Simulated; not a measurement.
# I2Bi2O2, PBE: a self-consistent calculation at fixed positions

Program: an electronic-structure code (development build), plane waves with its own PAW datasets. The cell is a crystal's, with a point defect. It was generated, and needn't be a real material.

## Input

Lengths are in Å, energies in eV and positions fractional. Keys for the starting density, mixing and convergence are left out.

```yaml
crystal:
  lattice:
    - [3.810021, -0.057224, 0.072136]
    - [-0.057224, 4.046831, -0.03401]
    - [0.165252, -0.077911, 9.192258]
  atoms:
    - { symbol: I, position: [0.014632, 0.416568, 0.120975] }
    - { symbol: Bi, position: [0.52487, 0.989769, 0.846078] }
    - { symbol: O, position: [0.986715, 0.047366, 0.98311] }
    - { symbol: O, position: [0.490383, 0.492314, 0.978946] }
    - { symbol: I, position: [0.960522, 0.475066, 0.659645] }
    - { symbol: Bi, position: [0.454566, 0.013904, 0.339583] }
kpoints:
  mp_grid: { grid: [5, 5, 2], shift: [0.0, 0.5, 0.0] }
magnetization:
  spin_polarized: false
scf:
  occupations: { method: fermi_dirac }
  lower_state_search: "off"
hamiltonian:
  pseudopotentials: { kind: paw }
  xc: pbe
total_charge: 1
basis:
  ecutwfc: 420
```

## Result

- Free energy: -40959.4778 eV per cell, -6826.5796 eV per atom (its zero depends on the PAW datasets)
- Energy extrapolated to zero smearing: -40959.4316 eV per cell
- Valence electrons: 75
- k-points at the start of the run: 26
- Spin: not polarised

Electrons near each atom are the smooth valence density's integral over a sphere (radii in Å: I 1.40, Bi 1.40, O 0.95). The spheres may overlap, only waves up to 11 Å⁻¹ are summed, and the values aren't ionic charges.

| Atom | Electrons |
|---|---|
| I 1 | 15.00 |
| Bi 2 | 12.61 |
| O 3 | 5.70 |
| O 4 | 5.57 |
| I 5 | 15.04 |
| Bi 6 | 12.53 |

Long-wave Fourier components of the smooth valence density, as its integral over the cell times exp(-iG·r), in electrons:

| h k l | d, Å | Re | Im |
|---|---|---|---|
| 0 0 1 | 9.187 | 14.9 | 3.60 |
| 0 0 2 | 4.593 | -3.33 | -2.60 |
| 0 1 0 | 4.045 | -3.10 | -10.1 |
| 1 0 0 | 3.807 | 4.58 | 0.75 |
| 0 1 -1 | 3.724 | 2.64 | -0.72 |
| 0 1 1 | 3.680 | -4.33 | -7.33 |
| 1 0 1 | 3.563 | -4.79 | 1.55 |
| 1 0 -1 | 3.472 | 8.00 | -1.47 |
| 0 0 3 | 3.062 | 12.1 | -2.15 |
| 0 1 -2 | 3.060 | 3.40 | -33.1 |
| 0 1 2 | 3.012 | -8.38 | 31.0 |
| 1 0 2 | 2.985 | 4.62 | -33.3 |
| 1 0 -2 | 2.880 | 0.12 | 31.3 |
| 1 -1 0 | 2.813 | -22.8 | 5.09 |

This state isn't known to be the ground state.
